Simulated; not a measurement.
# Hg6Ru2, a composed functional: a self-consistent calculation at fixed positions

Program: an electronic-structure code (development build), plane waves with its own PAW datasets. The cell is a known structure type with other elements put in, then strained and with its atoms displaced. It was generated, and needn't be a real material.

## Input

Lengths are in Å, energies in eV and positions fractional. Keys for the starting density, mixing and convergence are left out.

```yaml
crystal:
  lattice:
    - [5.64217, 0.075775, -0.002592]
    - [0.075775, 5.672245, -0.082356]
    - [-0.002592, -0.082356, 5.982818]
  atoms:
    - { symbol: Hg, position: [0.247249, 0.014973, 0.506284] }
    - { symbol: Hg, position: [0.496213, 0.757657, 0.998234] }
    - { symbol: Hg, position: [0.733975, 0.011515, 0.52647] }
    - { symbol: Hg, position: [0.489056, 0.259649, 0.997922] }
    - { symbol: Hg, position: [0.981433, 0.496412, 0.760129] }
    - { symbol: Hg, position: [0.013361, 0.483869, 0.246845] }
    - { symbol: Ru, position: [0.004024, 0.990872, 0.989473] }
    - { symbol: Ru, position: [0.502813, 0.475276, 0.493794] }
kpoints:
  mp_grid: { grid: [3, 3, 3], shift: [0.5, 0.0, 0.0] }
magnetization:
  spin_polarized: false
scf:
  occupations: { method: fermi_dirac, width: 0.0337 }
  lower_state_search: "off"
hamiltonian:
  pseudopotentials: { kind: paw }
  xc: { exchange: r2scan, correlation: pbe }
basis:
  ecutwfc: 500
```

## Result

- Free energy: -94729.5977 eV per cell, -11841.1997 eV per atom (its zero depends on the PAW datasets)
- Energy extrapolated to zero smearing: -94729.5775 eV per cell
- Valence electrons: 152
- k-points at the start of the run: 14
- Spin: not polarised

Electrons near each atom are the smooth valence density's integral over a sphere (radii in Å: Hg 1.40, Ru 1.40). The spheres may overlap, only waves up to 11 Å⁻¹ are summed, and the values aren't ionic charges.

| Atom | Electrons |
|---|---|
| Hg 1 | 18.53 |
| Hg 2 | 18.51 |
| Hg 3 | 18.54 |
| Hg 4 | 18.51 |
| Hg 5 | 18.48 |
| Hg 6 | 18.48 |
| Ru 7 | 14.67 |
| Ru 8 | 14.68 |

Long-wave Fourier components of the smooth valence density, as its integral over the cell times exp(-iG·r), in electrons:

| h k l | d, Å | Re | Im |
|---|---|---|---|
| 0 0 1 | 5.981 | 1.68 | 4.37 |
| 0 1 0 | 5.669 | -0.08 | -6.35 |
| 1 0 0 | 5.641 | -1.57 | -1.22 |
| 0 1 -1 | 4.174 | -6.80 | 0.72 |
| 1 0 -1 | 4.104 | 0.97 | -2.19 |
| 1 0 1 | 4.103 | -8.89 | -0.98 |
| 0 1 1 | 4.058 | -8.84 | 9.40 |
| 1 1 0 | 4.053 | -8.55 | -0.28 |
| 1 -1 0 | 3.946 | -6.39 | -1.76 |
| 1 1 -1 | 3.388 | 0.00 | -1.50 |
| 1 1 1 | 3.324 | -0.12 | -0.77 |
| 1 -1 1 | 3.324 | 2.66 | 1.17 |
| 1 -1 -1 | 3.265 | -1.53 | 1.44 |
| 0 0 2 | 2.990 | 43.4 | -1.32 |

This state isn't known to be the ground state.
